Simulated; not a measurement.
# SmSe, a composed functional: a self-consistent calculation at fixed positions

Program: an electronic-structure code (development build), plane waves with its own PAW datasets. The cell matches entry 1537357 of the Crystallography Open Database, at 1.010 times its volume per atom.

## Input

Lengths are in Å, energies in eV and positions fractional. Keys for the starting density, mixing and convergence are left out.

```yaml
crystal:
  lattice:
    - [0.0, 3.095312, 3.095312]
    - [3.095312, 0.0, 3.095312]
    - [3.095312, 3.095312, 0.0]
  atoms:
    - { symbol: Sm, position: [0.0, 0.0, 0.0] }
    - { symbol: Se, position: [0.5, 0.5, 0.5] }
kpoints:
  mp_grid: { grid: [3, 3, 3], shift: [0, 0, 0] }
magnetization:
  spin_polarized: false
scf:
  occupations: { method: fermi_dirac }
hamiltonian:
  pseudopotentials: { kind: paw }
  xc: { exchange: pbe, correlation: pbe, exx: { coeff: 0.398 } }
basis:
  ecutwfc: 420
```

## Result

The hybrid ran on the mesh above. Its free energy and density were then corrected to a 5×5×5 mesh, by adding the change that a PBE run showed between the two meshes.

- Free energy: -13715.6585 eV per cell, -6857.8292 eV per atom (its zero depends on the PAW datasets)
- Valence electrons: 32
- Spin: not polarised

Electrons near each atom are the smooth valence density's integral over a sphere (radii in Å: Sm 1.40, Se 1.40). The spheres may overlap, only waves up to 11 Å⁻¹ are summed, and the values aren't ionic charges.

| Atom | Electrons |
|---|---|
| Sm 1 | 13.80 |
| Se 2 | 15.19 |

Long-wave Fourier components of the smooth valence density, as its integral over the cell times exp(-iG·r), in electrons:

| h k l | d, Å | Re | Im |
|---|---|---|---|
| 0 0 1 | 3.574 | -1.95 | 0.00 |
| 0 1 0 | 3.574 | -1.95 | 0.00 |
| 1 0 0 | 3.574 | -1.95 | 0.00 |
| 1 1 1 | 3.574 | -1.95 | 0.00 |
| 0 1 1 | 3.095 | 20.4 | 0.00 |
| 1 0 1 | 3.095 | 20.4 | 0.00 |
| 1 1 0 | 3.095 | 20.4 | 0.00 |
| 1 2 1 | 2.189 | 14.5 | 0.00 |
| 2 1 1 | 2.189 | 14.5 | 0.00 |
| 0 1 -1 | 2.189 | 14.5 | 0.00 |
| 1 0 -1 | 2.189 | 14.5 | 0.00 |
| 1 1 2 | 2.189 | 14.5 | 0.00 |
| 1 -1 0 | 2.189 | 14.5 | 0.00 |
| 0 1 2 | 1.867 | -2.47 | 0.00 |

A later search on this cell and these settings reached a state 190 meV per atom lower, so the state above isn't the ground state.
